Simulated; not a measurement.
# Fe2Pb2O6, r2SCAN: a self-consistent calculation at fixed positions

Program: an electronic-structure code (development build), plane waves with its own PAW datasets. The cell is a known structure type with other elements put in, at an estimated volume. It was generated, and needn't be a real material.

## Input

Lengths are in Å, energies in eV and positions fractional. Keys for the starting density, mixing and convergence are left out.

```yaml
crystal:
  lattice:
    - [3.80002847, 3.80002847, 0.0]
    - [0.0, 3.80002847, 4.67027437]
    - [3.80002847, 0.0, 4.67027437]
  atoms:
    - { symbol: Fe, position: [0.0, 0.0, 0.0], spin: 4.0 }
    - { symbol: Fe, position: [0.5, 0.5, 0.5], spin: -4.0 }
    - { symbol: Pb, position: [0.2146, 0.2854, 0.2854], spin: 0.0 }
    - { symbol: Pb, position: [0.7146, 0.7854, 0.7854], spin: 0.0 }
    - { symbol: O, position: [0.3097, 0.6903, 0.1903], spin: 0.0 }
    - { symbol: O, position: [0.8097, 0.1903, 0.6903], spin: 0.0 }
    - { symbol: O, position: [0.3097, 0.1903, 0.6903], spin: 0.0 }
    - { symbol: O, position: [0.8097, 0.6903, 0.1903], spin: 0.0 }
    - { symbol: O, position: [0.321, 0.679, 0.679], spin: 0.0 }
    - { symbol: O, position: [0.821, 0.179, 0.179], spin: 0.0 }
kpoints:
  mp_grid: { grid: [4, 4, 4], shift: [0.0, 0.0, 0.0] }
magnetization:
  spin_polarized: true
scf:
  occupations: { method: fermi_dirac, width: 0.1296 }
hamiltonian:
  pseudopotentials: { kind: paw }
  xc: r2scan
basis:
  ecutwfc: 500
```

## Result

- Free energy: -36222.2101 eV per cell, -3622.2210 eV per atom (its zero depends on the PAW datasets)
- Energy extrapolated to zero smearing: -36222.1008 eV per cell
- Valence electrons: 96
- k-points at the start of the run: 13
- Spin: collinear
- Total spin moment of the cell: about 0.0 μB

Electrons near each atom are the smooth valence density's integral over a sphere (radii in Å: Fe 1.40, Pb 1.40, O 0.95). The spheres may overlap, only waves up to 11 Å⁻¹ are summed, and the values aren't ionic charges. The spin moments are the program's own, from other spheres that don't overlap.

| Atom | Electrons | Spin moment, μB |
|---|---|---|
| Fe 1 | 16.54 | 2.86 |
| Fe 2 | 16.54 | -2.86 |
| Pb 3 | 11.88 | 0.00 |
| Pb 4 | 11.88 | 0.00 |
| O 5 | 5.68 | 0.00 |
| O 6 | 5.68 | 0.00 |
| O 7 | 5.68 | 0.00 |
| O 8 | 5.68 | 0.00 |
| O 9 | 5.66 | -0.18 |
| O 10 | 5.66 | 0.18 |

Long-wave Fourier components of the smooth valence density, as the integral over the cell of the density times exp(-iG·r), in electrons:

| h k l | d, Å | Re | Im |
|---|---|---|---|
| 0 1 1 | 4.670 | 17.2 | 15.0 |
| 1 0 1 | 3.800 | 16.7 | 0.00 |
| 1 1 0 | 3.800 | 16.7 | 0.00 |
| 1 0 -1 | 2.948 | 29.9 | 13.2 |
| 1 1 2 | 2.948 | 29.9 | -13.2 |
| 1 2 1 | 2.948 | 29.9 | -13.2 |
| 1 -1 0 | 2.948 | 29.9 | 13.2 |
| 0 1 -1 | 2.687 | 25.8 | 0.00 |
| 2 1 1 | 2.687 | 25.8 | 0.00 |
| 0 2 2 | 2.335 | 25.6 | 13.3 |
| 0 0 2 | 2.329 | -6.18 | -11.0 |
| 0 2 0 | 2.329 | -6.18 | -11.0 |
| 2 0 0 | 2.329 | -6.18 | 11.0 |
| 2 2 2 | 2.329 | -6.18 | -11.0 |

This state isn't known to be the ground state.
